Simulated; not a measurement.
# Se8Tl4Fe4, PBE: a self-consistent calculation at fixed positions

Program: an electronic-structure code (development build), plane waves with its own PAW datasets. The cell is strained, with displaced atoms. It was generated, and needn't be a real material.

## Input

Lengths are in Å, energies in eV and positions fractional. Keys for the starting density, mixing and convergence are left out.

```yaml
crystal:
  lattice:
    - [5.899882, 8.038162, 0.133107]
    - [5.915818, -2.690972, 0.046041]
    - [3.243377, -0.054578, -6.101322]
  atoms:
    - { symbol: Se, position: [0.277354, 0.801353, 0.687333] }
    - { symbol: Se, position: [0.755835, 0.319698, 0.69686] }
    - { symbol: Se, position: [0.22452, 0.690399, 0.289979] }
    - { symbol: Se, position: [0.728389, 0.19941, 0.292463] }
    - { symbol: Tl, position: [0.091007, 0.278502, 0.373615] }
    - { symbol: Tl, position: [0.602761, 0.775744, 0.377818] }
    - { symbol: Tl, position: [0.402462, 0.213086, 0.632073] }
    - { symbol: Tl, position: [0.937888, 0.728326, 0.630827] }
    - { symbol: Fe, position: [0.107488, 0.874347, 0.023862] }
    - { symbol: Fe, position: [0.639569, 0.391634, 0.026] }
    - { symbol: Fe, position: [0.356251, 0.635098, 0.983354] }
    - { symbol: Fe, position: [0.879998, 0.152041, 0.997085] }
    - { symbol: Se, position: [0.090077, 0.291427, 0.89136] }
    - { symbol: Se, position: [0.58949, 0.742704, 0.910216] }
    - { symbol: Se, position: [0.415297, 0.242936, 0.086372] }
    - { symbol: Se, position: [0.919691, 0.723474, 0.109324] }
kpoints:
  mp_grid: { grid: [2, 3, 3], shift: [0.5, 0.5, 0.5] }
magnetization:
  spin_polarized: false
scf:
  occupations: { method: fermi_dirac }
  lower_state_search: "off"
hamiltonian:
  pseudopotentials: { kind: paw }
  xc: pbe
basis:
  ecutwfc: 420
```

## Result

- Free energy: -107453.1856 eV per cell, -6715.8241 eV per atom (its zero depends on the PAW datasets)
- Energy extrapolated to zero smearing: -107452.9640 eV per cell
- Valence electrons: 244
- k-points at the start of the run: 9
- Spin: not polarised

Electrons near each atom are the smooth valence density's integral over a sphere (radii in Å: Se 1.40, Tl 1.40, Fe 1.40). The spheres may overlap, only waves up to 11 Å⁻¹ are summed, and the values aren't ionic charges.

| Atom | Electrons |
|---|---|
| Se 1 | 15.08 |
| Se 2 | 14.92 |
| Se 3 | 15.14 |
| Se 4 | 15.34 |
| Tl 5 | 11.16 |
| Tl 6 | 11.15 |
| Tl 7 | 11.16 |
| Tl 8 | 11.16 |
| Fe 9 | 16.10 |
| Fe 10 | 16.46 |
| Fe 11 | 16.07 |
| Fe 12 | 15.87 |
| Se 13 | 15.03 |
| Se 14 | 15.20 |
| Se 15 | 14.96 |
| Se 16 | 15.13 |

Long-wave Fourier components of the smooth valence density, as its integral over the cell times exp(-iG·r), in electrons:

| h k l | d, Å | Re | Im |
|---|---|---|---|
| 1 0 0 | 9.573 | 4.15 | -1.10 |
| 0 0 1 | 6.138 | 57.0 | -2.77 |
| 0 1 0 | 5.851 | -9.77 | 1.00 |
| 1 0 1 | 5.695 | 5.83 | -1.59 |
| 0 1 1 | 5.432 | -5.93 | -2.80 |
| 1 1 1 | 5.399 | 61.0 | -4.60 |
| 1 1 0 | 5.252 | 44.4 | -0.87 |
| 2 0 0 | 4.787 | -11.5 | -5.54 |
| 1 -1 0 | 4.768 | -18.0 | -3.87 |
| 1 0 -1 | 4.763 | -2.30 | 4.45 |
| 1 -1 -1 | 4.252 | 18.0 | 0.24 |
| 2 1 1 | 4.205 | 3.92 | -2.16 |
| 2 0 1 | 4.191 | 7.60 | 2.97 |
| 2 1 0 | 3.919 | 8.17 | 8.69 |

This state isn't known to be the ground state.
